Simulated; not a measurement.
# Ti4, PBE: a self-consistent calculation at fixed positions

Program: an electronic-structure code (development build), plane waves with its own PAW datasets. The cell is a known structure type with other elements put in, then strained and with its atoms displaced. It was generated, and needn't be a real material.

## Input

Lengths are in Å, energies in eV and positions fractional. Keys for the starting density, mixing and convergence are left out.

```yaml
crystal:
  lattice:
    - [3.908874, 0.040987, -0.06736]
    - [0.040987, 3.972542, -0.013673]
    - [-0.06736, -0.013673, 3.915169]
  atoms:
    - { symbol: Ti, position: [0.981226, 0.997655, 0.985189] }
    - { symbol: Ti, position: [0.978823, 0.526568, 0.513317] }
    - { symbol: Ti, position: [0.483514, 0.987388, 0.492649] }
    - { symbol: Ti, position: [0.492214, 0.509934, 0.974773] }
kpoints:
  mp_grid: { grid: [5, 5, 5], shift: [0.0, 0.5, 0.0] }
magnetization:
  spin_polarized: false
scf:
  occupations: { method: fermi_dirac }
  lower_state_search: "off"
hamiltonian:
  pseudopotentials: { kind: paw }
  xc: pbe
basis:
  ecutwfc: 420
```

## Result

- Free energy: -9997.8825 eV per cell, -2499.4706 eV per atom (its zero depends on the PAW datasets)
- Energy extrapolated to zero smearing: -9997.7837 eV per cell
- Valence electrons: 48
- k-points at the start of the run: 63
- Spin: not polarised

Electrons near each atom are the smooth valence density's integral over a sphere (radii in Å: Ti 1.40). The spheres may overlap, only waves up to 11 Å⁻¹ are summed, and the values aren't ionic charges.

| Atom | Electrons |
|---|---|
| Ti 1 | 11.24 |
| Ti 2 | 11.26 |
| Ti 3 | 11.24 |
| Ti 4 | 11.24 |

Long-wave Fourier components of the smooth valence density, as its integral over the cell times exp(-iG·r), in electrons:

| h k l | d, Å | Re | Im |
|---|---|---|---|
| 0 1 0 | 3.972 | 0.11 | 2.92 |
| 0 0 1 | 3.913 | -0.12 | 2.59 |
| 1 0 0 | 3.906 | -0.08 | 0.88 |
| 1 1 0 | 2.814 | 0.06 | -0.20 |
| 1 0 -1 | 2.813 | 0.19 | -0.17 |
| 0 1 -1 | 2.797 | 0.12 | 0.17 |
| 0 1 1 | 2.779 | -0.16 | -2.48 |
| 1 -1 0 | 2.757 | 0.22 | -0.72 |
| 1 0 1 | 2.719 | -0.07 | 0.69 |
| 1 1 -1 | 2.317 | 22.7 | 0.31 |
| 1 -1 -1 | 2.275 | 22.0 | 1.77 |
| 1 1 1 | 2.254 | 21.8 | 2.65 |
| 1 -1 1 | 2.233 | 21.5 | 4.09 |
| 0 2 0 | 1.986 | 18.8 | -1.27 |

This state isn't known to be the ground state.
